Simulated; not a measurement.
# Tl2Bi2S4, PBEsol: a self-consistent calculation at fixed positions

Program: an electronic-structure code (development build), plane waves with its own PAW datasets. The cell is strained, with displaced atoms. It was generated, and needn't be a real material.

## Input

Lengths are in Å, energies in eV and positions fractional. Keys for the starting density, mixing and convergence are left out.

```yaml
crystal:
  lattice:
    - [6.265271, 3.728587, 0.000428]
    - [-1.998339, 3.572555, 0.036061]
    - [2.056774, 1.29856, 7.565686]
  atoms:
    - { symbol: Tl, position: [0.994219, 0.514738, 0.508719] }
    - { symbol: Tl, position: [0.473268, 0.968421, 0.521833] }
    - { symbol: Bi, position: [0.989349, 0.015746, 0.994468] }
    - { symbol: Bi, position: [0.48495, 0.476354, 0.969414] }
    - { symbol: S, position: [0.231672, 0.466323, 0.780249] }
    - { symbol: S, position: [0.737955, 0.989306, 0.779484] }
    - { symbol: S, position: [0.246772, 0.024333, 0.201386] }
    - { symbol: S, position: [0.775934, 0.540675, 0.225861] }
kpoints:
  mp_grid: { grid: [3, 5, 3], shift: [0.0, 0.5, 0.0] }
magnetization:
  spin_polarized: false
scf:
  occupations: { method: fermi_dirac }
  lower_state_search: "off"
hamiltonian:
  pseudopotentials: { kind: paw }
  xc: pbesol
basis:
  ecutwfc: 420
```

## Result

- Free energy: -50617.7270 eV per cell, -6327.2159 eV per atom (its zero depends on the PAW datasets)
- Energy extrapolated to zero smearing: -50617.7259 eV per cell
- Valence electrons: 80
- k-points at the start of the run: 23
- Spin: not polarised

Electrons near each atom are the smooth valence density's integral over a sphere (radii in Å: Tl 1.40, Bi 1.40, S 1.32). The spheres may overlap, only waves up to 11 Å⁻¹ are summed, and the values aren't ionic charges.

| Atom | Electrons |
|---|---|
| Tl 1 | 11.15 |
| Tl 2 | 11.15 |
| Bi 3 | 12.61 |
| Bi 4 | 12.60 |
| S 5 | 5.23 |
| S 6 | 5.19 |
| S 7 | 5.14 |
| S 8 | 5.12 |

Long-wave Fourier components of the smooth valence density, as its integral over the cell times exp(-iG·r), in electrons:

| h k l | d, Å | Re | Im |
|---|---|---|---|
| 0 0 1 | 7.565 | 7.64 | 5.20 |
| 1 0 0 | 6.940 | 1.35 | -1.86 |
| 1 0 1 | 6.132 | 0.70 | -3.20 |
| 1 0 -1 | 4.477 | -0.27 | 3.31 |
| 0 1 0 | 4.091 | 0.08 | -0.07 |
| 1 0 2 | 3.852 | -0.75 | -3.54 |
| 0 0 2 | 3.782 | 21.9 | 0.51 |
| 0 1 1 | 3.625 | 1.82 | -5.35 |
| 2 0 1 | 3.598 | 0.94 | 2.91 |
| 0 1 -1 | 3.573 | 0.05 | -4.04 |
| 1 1 0 | 3.556 | -1.02 | -0.42 |
| 1 -1 0 | 3.494 | 3.15 | 0.31 |
| 2 0 0 | 3.470 | 20.3 | 5.74 |
| 1 1 1 | 3.455 | 19.8 | 4.69 |

This state isn't known to be the ground state.
